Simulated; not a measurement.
# CmAs, r2SCAN +U: a self-consistent calculation at fixed positions

Program: an electronic-structure code (development build), plane waves with its own PAW datasets. The cell is a known structure type with other elements put in, at an estimated volume. It was generated, and needn't be a real material.

## Input

Lengths are in Å, energies in eV and positions fractional. Keys for the starting density, mixing and convergence are left out.

```yaml
crystal:
  lattice:
    - [0.0, 2.91637467, 2.91637467]
    - [2.91637467, 0.0, 2.91637467]
    - [2.91637467, 2.91637467, 0.0]
  atoms:
    - { symbol: Cm, position: [0.0, 0.0, 0.0], spin: 7.0 }
    - { symbol: As, position: [0.5, 0.5, 0.5] }
kpoints:
  mp_grid: { grid: [5, 5, 5], shift: [0.0, 0.0, 0.0] }
magnetization:
  spin_polarized: true
scf:
  occupations: { method: fermi_dirac }
hamiltonian:
  pseudopotentials: { kind: paw }
  xc: r2scan
  hubbard:
    projectors: all-electron-ortho-atomic
    sites: [{ species: Cm, l: f, u_eff: 3.24 }]
basis:
  ecutwfc: 500
```

## Result

- Free energy: -21066.9339 eV per cell, -10533.4669 eV per atom (its zero depends on the PAW datasets)
- Energy extrapolated to zero smearing: -21066.9278 eV per cell
- Valence electrons: 33
- k-points at the start of the run: 10
- Spin: collinear
- Total spin moment of the cell: about 7.0 μB

Electrons near each atom are the smooth valence density's integral over a sphere (radii in Å: Cm 1.40, As 1.40). The spheres may overlap, only waves up to 11 Å⁻¹ are summed, and the values aren't ionic charges. The spin moments are the program's own, from other spheres that don't overlap.

| Atom | Electrons | Spin moment, μB |
|---|---|---|
| Cm 1 | 15.35 | 6.84 |
| As 2 | 14.39 | -0.15 |

Eigenvalues of the Hubbard occupation matrices (spin up; spin down):

- Cm 1 5f: 0.99 0.99 0.99 1.00 1.00 1.00 1.00; 0.00 0.01 0.01 0.01 0.02 0.02 0.02

Long-wave Fourier components of the smooth valence density, as its integral over the cell times exp(-iG·r), in electrons:

| h k l | d, Å | Re | Im |
|---|---|---|---|
| 0 0 1 | 3.368 | -0.31 | 0.00 |
| 0 1 0 | 3.368 | -0.31 | 0.00 |
| 1 0 0 | 3.368 | -0.31 | 0.00 |
| 1 1 1 | 3.368 | -0.31 | 0.00 |
| 0 1 1 | 2.916 | 19.2 | 0.00 |
| 1 0 1 | 2.916 | 19.2 | 0.00 |
| 1 1 0 | 2.916 | 19.2 | 0.00 |
| 0 1 -1 | 2.062 | 13.1 | 0.00 |
| 1 0 -1 | 2.062 | 13.1 | 0.00 |
| 1 1 2 | 2.062 | 13.1 | 0.00 |
| 1 2 1 | 2.062 | 13.1 | 0.00 |
| 1 -1 0 | 2.062 | 13.1 | 0.00 |
| 2 1 1 | 2.062 | 13.1 | 0.00 |
| 0 1 2 | 1.759 | -1.91 | 0.00 |

This state isn't known to be the ground state. An open f shell has many self-consistent states, and a run often ends in a higher one.
